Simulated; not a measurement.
# Dy2Ag4In2, PBE: a self-consistent calculation at fixed positions

Program: an electronic-structure code (development build), plane waves with its own PAW datasets. The cell is strained, with displaced atoms. It was generated, and needn't be a real material.

## Input

Lengths are in Å, energies in eV and positions fractional. Keys for the starting density, mixing and convergence are left out.

```yaml
crystal:
  lattice:
    - [-3.58568, 6.936038, 3.554745]
    - [3.632501, 0.013984, 3.573599]
    - [3.633146, 3.485083, 0.013339]
  atoms:
    - { symbol: Dy, position: [0.978786, 0.019779, 0.995928] }
    - { symbol: Dy, position: [0.468466, 0.454661, 0.998785] }
    - { symbol: Ag, position: [0.113097, 0.304715, 0.270829] }
    - { symbol: Ag, position: [0.614796, 0.884531, 0.221519] }
    - { symbol: Ag, position: [0.39673, 0.120735, 0.693469] }
    - { symbol: Ag, position: [0.879864, 0.624439, 0.720994] }
    - { symbol: In, position: [0.254825, 0.709202, 0.545633] }
    - { symbol: In, position: [0.785004, 0.273844, 0.4711] }
kpoints:
  mp_grid: { grid: [3, 4, 5], shift: [0.0, 0.5, 0.0] }
magnetization:
  spin_polarized: false
scf:
  occupations: { method: fermi_dirac }
  lower_state_search: "off"
hamiltonian:
  pseudopotentials: { kind: paw }
  xc: pbe
basis:
  ecutwfc: 420
```

## Result

- Free energy: -62763.4303 eV per cell, -7845.4288 eV per atom (its zero depends on the PAW datasets)
- Energy extrapolated to zero smearing: -62762.5993 eV per cell
- Valence electrons: 142
- k-points at the start of the run: 30
- Spin: not polarised

Electrons near each atom are the smooth valence density's integral over a sphere (radii in Å: Dy 1.40, Ag 1.40, In 1.40). The spheres may overlap, only waves up to 11 Å⁻¹ are summed, and the values aren't ionic charges.

| Atom | Electrons |
|---|---|
| Dy 1 | 17.93 |
| Dy 2 | 17.92 |
| Ag 3 | 18.15 |
| Ag 4 | 18.05 |
| Ag 5 | 18.08 |
| Ag 6 | 18.10 |
| In 7 | 11.46 |
| In 8 | 11.48 |

Long-wave Fourier components of the smooth valence density, as its integral over the cell times exp(-iG·r), in electrons:

| h k l | d, Å | Re | Im |
|---|---|---|---|
| 1 0 0 | 8.167 | 1.34 | 0.13 |
| 0 1 1 | 4.360 | -4.28 | -7.12 |
| 0 1 0 | 4.296 | 3.18 | -10.5 |
| 1 0 1 | 4.218 | -0.15 | 2.57 |
| 1 1 1 | 4.119 | 7.37 | 9.32 |
| 0 0 1 | 4.099 | 4.68 | 0.66 |
| 1 -1 0 | 4.097 | 11.8 | 5.01 |
| 2 0 0 | 4.084 | 19.7 | 14.2 |
| 1 -1 -1 | 3.621 | -8.97 | 14.0 |
| 1 1 0 | 3.562 | -11.3 | 0.42 |
| 2 0 1 | 3.473 | -12.5 | -2.88 |
| 1 0 -1 | 3.283 | -4.87 | 3.73 |
| 2 -1 0 | 3.246 | 6.11 | 0.59 |
| 2 1 1 | 3.240 | -2.05 | -4.28 |

This state isn't known to be the ground state.
